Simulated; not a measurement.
# Mn3SbS4, r2SCAN +U: a self-consistent calculation at fixed positions

Program: an electronic-structure code (development build), plane waves with its own PAW datasets. The cell is a known structure type with other elements put in, at an estimated volume. It was generated, and needn't be a real material.

## Input

Lengths are in Å, energies in eV and positions fractional. Keys for the starting density, mixing and convergence are left out.

```yaml
crystal:
  lattice:
    - [0.0, 5.42133309, 0.0]
    - [5.42133309, 0.0, 0.0]
    - [2.71066705, 2.71066705, -5.41327877]
  atoms:
    - { symbol: Mn, position: [0.5, 0.5, 0.0] }
    - { symbol: Mn, position: [0.75, 0.25, 0.5] }
    - { symbol: Mn, position: [0.25, 0.75, 0.5] }
    - { symbol: Sb, position: [0.0, 0.0, 0.0] }
    - { symbol: S, position: [0.387, 0.387, 0.736] }
    - { symbol: S, position: [0.613, 0.123, 0.264] }
    - { symbol: S, position: [0.877, 0.877, 0.736] }
    - { symbol: S, position: [0.123, 0.613, 0.264] }
kpoints:
  mp_grid: { grid: [4, 4, 4], shift: [0.0, 0.0, 0.0] }
magnetization:
  spin_polarized: true
scf:
  occupations: { method: tetrahedron }
hamiltonian:
  pseudopotentials: { kind: paw }
  xc: r2scan
  hubbard:
    projectors: all-electron-ortho-atomic
    sites: [{ species: Mn, l: d, u: 3.91, j: 0.79 }]
basis:
  ecutwfc: 500
```

## Result

- Free energy: -21835.3291 eV per cell, -2729.4161 eV per atom (its zero depends on the PAW datasets)
- Valence electrons: 84
- k-points at the start of the run: 36 (the crystal's symmetry wasn't imposed)
- Spin: collinear
- Total spin moment of the cell: about 4.1 μB

Electrons near each atom are the smooth valence density's integral over a sphere (radii in Å: Mn 1.40, Sb 1.40, S 1.32). The spheres may overlap, only waves up to 11 Å⁻¹ are summed, and the values aren't ionic charges. The spin moments are the program's own, from other spheres that don't overlap.

| Atom | Electrons | Spin moment, μB |
|---|---|---|
| Mn 1 | 14.25 | 4.12 |
| Mn 2 | 14.40 | -4.09 |
| Mn 3 | 14.42 | 4.02 |
| Sb 4 | 13.29 | -0.05 |
| S 5 | 5.68 | -0.01 |
| S 6 | 5.68 | -0.01 |
| S 7 | 5.68 | -0.01 |
| S 8 | 5.68 | -0.01 |

Long-wave Fourier components of the smooth valence density, as its integral over the cell times exp(-iG·r), in electrons:

| h k l | d, Å | Re | Im |
|---|---|---|---|
| 0 0 1 | 5.413 | -2.48 | 0.00 |
| 0 1 1 | 4.848 | -1.29 | -0.02 |
| 1 0 1 | 4.848 | -1.29 | 0.02 |
| 0 1 0 | 4.848 | -1.29 | 0.02 |
| 1 0 0 | 4.848 | -1.29 | -0.02 |
| 1 -1 0 | 3.833 | -1.14 | 0.00 |
| 1 1 1 | 3.833 | -1.14 | 0.00 |
| 1 1 2 | 3.128 | 40.8 | -11.4 |
| 1 -1 1 | 3.128 | 40.8 | 11.4 |
| 1 -1 -1 | 3.128 | 40.8 | -11.4 |
| 1 1 0 | 3.128 | 40.8 | 11.4 |
| 0 1 2 | 3.004 | -1.21 | 0.02 |
| 1 0 2 | 3.004 | -1.21 | -0.02 |
| 0 1 -1 | 3.004 | -1.21 | -0.02 |

A later search on this cell and these settings reached a lower state, so the state above isn't the ground state.
